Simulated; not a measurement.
# LuS2Hg, HSE06: a self-consistent calculation at fixed positions

Program: an electronic-structure code (development build), plane waves with its own PAW datasets. The cell is a known structure type with other elements put in, then strained and with its atoms displaced. It was generated, and needn't be a real material.

## Input

Lengths are in Å, energies in eV and positions fractional. Keys for the starting density, mixing and convergence are left out.

```yaml
crystal:
  lattice:
    - [1.911111, 3.283892, 0.052738]
    - [-1.851106, 3.249248, 0.001667]
    - [0.077413, -2.117798, 7.136475]
  atoms:
    - { symbol: Lu, position: [0.502131, 0.478055, 0.489135] }
    - { symbol: S, position: [0.21833, 0.199836, 0.686383] }
    - { symbol: S, position: [0.768322, 0.752883, 0.306422] }
    - { symbol: Hg, position: [0.004722, 0.994579, 0.002141] }
kpoints:
  mp_grid: { grid: [3, 3, 2], shift: [0, 0, 0] }
magnetization:
  spin_polarized: false
scf:
  occupations: { method: gaussian, width: 0.0465 }
hamiltonian:
  pseudopotentials: { kind: paw }
  xc: hse06
basis:
  ecutwfc: 420
```

## Result

The hybrid ran on the mesh above. Its free energy and density were then corrected to a 6×6×3 mesh, by adding the change that a PBE run showed between the two meshes.

- Free energy: -30358.3012 eV per cell, -7589.5753 eV per atom (its zero depends on the PAW datasets)
- Valence electrons: 57
- k-points at the start of the run: 10
- Spin: not polarised

Electrons near each atom are the smooth valence density's integral over a sphere (radii in Å: Lu 1.40, S 1.32, Hg 1.40). The spheres may overlap, only waves up to 11 Å⁻¹ are summed, and the values aren't ionic charges.

| Atom | Electrons |
|---|---|
| Lu 1 | 23.12 |
| S 2 | 5.45 |
| S 3 | 5.52 |
| Hg 4 | 18.41 |

Long-wave Fourier components of the smooth valence density, as its integral over the cell times exp(-iG·r), in electrons:

| h k l | d, Å | Re | Im |
|---|---|---|---|
| 0 0 1 | 7.152 | -8.58 | -1.87 |
| 0 0 2 | 3.576 | 27.9 | 1.95 |
| 1 0 0 | 3.263 | -3.65 | -0.10 |
| 1 1 -1 | 3.221 | -4.26 | -0.71 |
| 0 1 0 | 3.191 | -3.45 | -1.83 |
| 1 1 0 | 3.139 | 25.1 | 1.21 |
| 1 0 -1 | 3.113 | 24.9 | -1.75 |
| 0 1 -1 | 3.109 | 24.9 | 1.14 |
| 1 0 1 | 2.842 | 32.7 | 0.66 |
| 1 1 -2 | 2.769 | 32.2 | 0.78 |
| 0 1 1 | 2.751 | 31.3 | 4.22 |
| 1 1 1 | 2.619 | -1.82 | -2.55 |
| 0 1 -2 | 2.602 | -2.50 | 0.89 |
| 1 0 -2 | 2.569 | -2.30 | 2.29 |

This state isn't known to be the ground state.
